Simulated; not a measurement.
# Li4Tl4As6, r2SCAN: a self-consistent calculation at fixed positions

Program: an electronic-structure code (development build), plane waves with its own PAW datasets. The cell is a known structure type with other elements put in, at an estimated volume, with no exact symmetry. It was generated, and needn't be a real material.

## Input

Lengths are in Å, energies in eV and positions fractional. Keys for the starting density, mixing and convergence are left out.

```yaml
crystal:
  lattice:
    - [0.02450317, 4.0463601, 0.00809068]
    - [7.66193206, -1.97672218, 0.04950363]
    - [-1.02973252, 1.99901808, -9.2420809]
  atoms:
    - { symbol: Li, position: [0.330295, 0.898587, 0.293981] }
    - { symbol: Li, position: [0.63844, 0.12322, 0.641966] }
    - { symbol: Li, position: [0.40284, 0.745423, 0.919602] }
    - { symbol: Li, position: [0.608167, 0.313522, 0.024502] }
    - { symbol: Tl, position: [0.043179, 0.708613, 0.683559] }
    - { symbol: Tl, position: [0.927825, 0.257092, 0.327353] }
    - { symbol: Tl, position: [0.433125, 0.492959, 0.674812] }
    - { symbol: Tl, position: [0.653123, 0.540854, 0.356418] }
    - { symbol: As, position: [0.104298, 0.042983, 0.885975] }
    - { symbol: As, position: [0.915427, 0.978155, 0.150584] }
    - { symbol: As, position: [0.225755, 0.521977, 0.200937] }
    - { symbol: As, position: [0.876862, 0.455096, 0.803797] }
    - { symbol: As, position: [0.376971, 0.24171, 0.458279] }
    - { symbol: As, position: [0.616645, 0.784885, 0.54173] }
kpoints:
  mp_grid: { grid: [5, 3, 2], shift: [0.5, 0.5, 0.0] }
magnetization:
  spin_polarized: false
scf:
  occupations: { method: fermi_dirac, width: 0.033 }
  lower_state_search: "off"
hamiltonian:
  pseudopotentials: { kind: paw }
  xc: r2scan
basis:
  ecutwfc: 500
```

## Result

- Free energy: -75834.4793 eV per cell, -5416.7485 eV per atom (its zero depends on the PAW datasets)
- Energy extrapolated to zero smearing: -75834.4703 eV per cell
- Valence electrons: 154
- k-points at the start of the run: 16
- Spin: not polarised

Electrons near each atom are the smooth valence density's integral over a sphere (radii in Å: Li 1.40, Tl 1.40, As 1.40). The spheres may overlap, only waves up to 11 Å⁻¹ are summed, and the values aren't ionic charges.

| Atom | Electrons |
|---|---|
| Li 1 | 2.65 |
| Li 2 | 2.55 |
| Li 3 | 2.43 |
| Li 4 | 2.53 |
| Tl 5 | 11.88 |
| Tl 6 | 11.88 |
| Tl 7 | 11.96 |
| Tl 8 | 11.81 |
| As 9 | 13.88 |
| As 10 | 14.08 |
| As 11 | 14.39 |
| As 12 | 14.65 |
| As 13 | 14.64 |
| As 14 | 14.48 |

Long-wave Fourier components of the smooth valence density, as its integral over the cell times exp(-iG·r), in electrons:

| h k l | d, Å | Re | Im |
|---|---|---|---|
| 0 0 1 | 9.239 | -20.0 | -0.35 |
| 0 1 0 | 7.620 | -19.4 | -2.13 |
| 0 1 -1 | 6.255 | 29.2 | 3.12 |
| 0 1 1 | 5.563 | 2.89 | -7.07 |
| 0 0 2 | 4.619 | -19.5 | 3.63 |
| 0 1 -2 | 4.176 | -0.85 | -1.23 |
| 1 0 0 | 3.864 | 9.92 | -0.04 |
| 1 -1 1 | 3.836 | 14.8 | -6.54 |
| 1 0 1 | 3.810 | 28.5 | -5.17 |
| 0 2 0 | 3.810 | 17.2 | -1.71 |
| 1 -1 0 | 3.795 | 21.5 | 3.89 |
| 0 1 2 | 3.757 | 49.7 | -3.82 |
| 0 2 -1 | 3.680 | 36.1 | 3.07 |
| 0 2 1 | 3.383 | 35.2 | -1.94 |

This state isn't known to be the ground state.
